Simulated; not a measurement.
# Yb2Pb6, PBE: a self-consistent calculation at fixed positions

Program: an electronic-structure code (development build), plane waves with its own PAW datasets. The cell is disordered. It was generated, and needn't be a real material.

## Input

Lengths are in Å, energies in eV and positions fractional. Keys for the starting density, mixing and convergence are left out.

```yaml
crystal:
  lattice:
    - [5.650053, -0.463145, -0.685651]
    - [-0.879791, 6.738346, -0.281295]
    - [-0.225928, -0.992659, 5.987571]
  atoms:
    - { symbol: Yb, position: [0.397362, 0.235099, 0.146602] }
    - { symbol: Yb, position: [0.379135, 0.575492, 0.714286] }
    - { symbol: Pb, position: [0.981362, 0.690521, 0.045463] }
    - { symbol: Pb, position: [0.32929, 0.07696, 0.605856] }
    - { symbol: Pb, position: [0.818582, 0.312071, 0.606192] }
    - { symbol: Pb, position: [0.91166, 0.725142, 0.519916] }
    - { symbol: Pb, position: [0.770582, 0.00736, 0.886129] }
    - { symbol: Pb, position: [0.503331, 0.81379, 0.240069] }
kpoints:
  mp_grid: { grid: [4, 3, 3], shift: [0.5, 0.0, 0.5] }
magnetization:
  spin_polarized: false
scf:
  occupations: { method: fermi_dirac, width: 0.0266 }
  lower_state_search: "off"
hamiltonian:
  pseudopotentials: { kind: paw }
  xc: pbe
basis:
  ecutwfc: 420
```

## Result

- Free energy: -99026.6744 eV per cell, -12378.3343 eV per atom (its zero depends on the PAW datasets)
- Energy extrapolated to zero smearing: -99026.6680 eV per cell
- Valence electrons: 132
- k-points at the start of the run: 18
- Spin: not polarised

Electrons near each atom are the smooth valence density's integral over a sphere (radii in Å: Yb 1.40, Pb 1.40). The spheres may overlap, only waves up to 11 Å⁻¹ are summed, and the values aren't ionic charges.

| Atom | Electrons |
|---|---|
| Yb 1 | 22.03 |
| Yb 2 | 22.08 |
| Pb 3 | 12.16 |
| Pb 4 | 12.23 |
| Pb 5 | 12.18 |
| Pb 6 | 12.25 |
| Pb 7 | 12.22 |
| Pb 8 | 12.21 |

Long-wave Fourier components of the smooth valence density, as its integral over the cell times exp(-iG·r), in electrons:

| h k l | d, Å | Re | Im |
|---|---|---|---|
| 0 1 0 | 6.474 | -0.76 | 5.13 |
| 0 0 1 | 5.845 | -1.03 | 12.4 |
| 1 0 0 | 5.489 | -21.5 | -7.84 |
| 0 1 -1 | 4.953 | 11.3 | 8.89 |
| 1 -1 0 | 4.788 | 4.72 | -7.94 |
| 1 0 -1 | 4.444 | -1.20 | -8.40 |
| 0 1 1 | 3.908 | 1.72 | -14.9 |
| 1 1 0 | 3.767 | -8.57 | 22.6 |
| 1 -1 1 | 3.718 | -16.6 | -1.57 |
| 1 -1 -1 | 3.691 | 29.1 | 3.23 |
| 1 0 1 | 3.669 | -6.70 | 5.58 |
| 1 1 -1 | 3.638 | -7.77 | -7.99 |
| 0 2 0 | 3.237 | -19.2 | -21.1 |
| 0 2 -1 | 3.163 | -20.1 | -34.5 |

This state isn't known to be the ground state.
